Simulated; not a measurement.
# Ni2Cr4O8, a composed functional: a self-consistent calculation at fixed positions

Program: an electronic-structure code (development build), plane waves with its own PAW datasets. The cell is a slab in vacuum. It was generated, and needn't be a real material.

## Input

Lengths are in Å, energies in eV and positions fractional. Keys for the starting density, mixing and convergence are left out.

```yaml
crystal:
  lattice:
    - [6.019976, 0.0, 0.0]
    - [2.91903, -5.147419, 0.0]
    - [0.0, 0.0, 20.85931829]
  atoms:
    - { symbol: Ni, position: [0.605363, 0.159497, 0.54836407] }
    - { symbol: Ni, position: [0.965175, 0.439302, 0.50511847] }
    - { symbol: Cr, position: [0.902157, 0.999029, 0.40823509] }
    - { symbol: Cr, position: [0.47001, 0.492062, 0.40749175] }
    - { symbol: Cr, position: [0.306297, 0.795561, 0.53324888] }
    - { symbol: Cr, position: [0.452837, 0.944288, 0.4140546] }
    - { symbol: O, position: [0.623041, 0.183811, 0.45566106] }
    - { symbol: O, position: [0.156094, 0.663466, 0.46627561] }
    - { symbol: O, position: [0.963122, 0.942393, 0.58888033] }
    - { symbol: O, position: [0.116522, 0.125051, 0.46348403] }
    - { symbol: O, position: [0.908602, 0.477806, 0.59207819] }
    - { symbol: O, position: [0.384126, 0.541116, 0.58877264] }
    - { symbol: O, position: [0.593505, 0.650863, 0.45683587] }
    - { symbol: O, position: [0.458594, 0.902399, 0.59250826] }
kpoints:
  mp_grid: { grid: [4, 4, 1], shift: [0.0, 0.5, 0.0] }
magnetization:
  spin_polarized: false
scf:
  occupations: { method: fermi_dirac }
  lower_state_search: "off"
hamiltonian:
  pseudopotentials: { kind: paw }
  xc: { exchange: r2scan, correlation: pbe }
efield:
  axis: 3
  dipole_correction: true
basis:
  ecutwfc: 500
```

## Result

- Free energy: -29744.4078 eV per cell, -2124.6006 eV per atom (its zero depends on the PAW datasets)
- Energy extrapolated to zero smearing: -29744.0605 eV per cell
- Valence electrons: 140
- k-points at the start of the run: 8
- Spin: not polarised

Electrons near each atom are the smooth valence density's integral over a sphere (radii in Å: Ni 1.38, Cr 1.40, O 0.95). The spheres may overlap, only waves up to 11 Å⁻¹ are summed, and the values aren't ionic charges.

| Atom | Electrons |
|---|---|
| Ni 1 | 17.21 |
| Ni 2 | 17.75 |
| Cr 3 | 13.47 |
| Cr 4 | 13.92 |
| Cr 5 | 14.11 |
| Cr 6 | 13.67 |
| O 7 | 5.78 |
| O 8 | 5.63 |
| O 9 | 5.36 |
| O 10 | 5.69 |
| O 11 | 5.31 |
| O 12 | 5.50 |
| O 13 | 5.82 |
| O 14 | 5.44 |

Long-wave Fourier components of the smooth valence density, as the integral over the cell of the density times exp(-iG·r), in electrons:

| h k l | d, Å | Re | Im |
|---|---|---|---|
| 0 0 1 | 20.859 | -127 | -6.30 |
| 0 0 2 | 10.430 | 91.2 | 9.48 |
| 0 0 3 | 6.953 | -45.9 | -8.19 |
| 1 0 0 | 5.237 | -15.1 | 1.32 |
| 0 0 4 | 5.215 | 4.47 | 3.22 |
| 1 1 0 | 5.157 | 15.9 | -0.76 |
| 0 1 0 | 5.147 | 7.22 | 1.45 |
| 1 0 1 | 5.079 | 12.7 | 3.03 |
| 1 0 -1 | 5.079 | 11.8 | -4.84 |
| 1 1 1 | 5.006 | -13.5 | -3.73 |
| 1 1 -1 | 5.006 | -12.7 | 6.44 |
| 0 1 1 | 4.997 | -4.66 | -3.97 |
| 0 1 -1 | 4.997 | -5.87 | 3.21 |
| 1 0 2 | 4.680 | -5.27 | -5.96 |

This state isn't known to be the ground state. Spin polarisation was switched off, and a magnetic state may lie much lower.
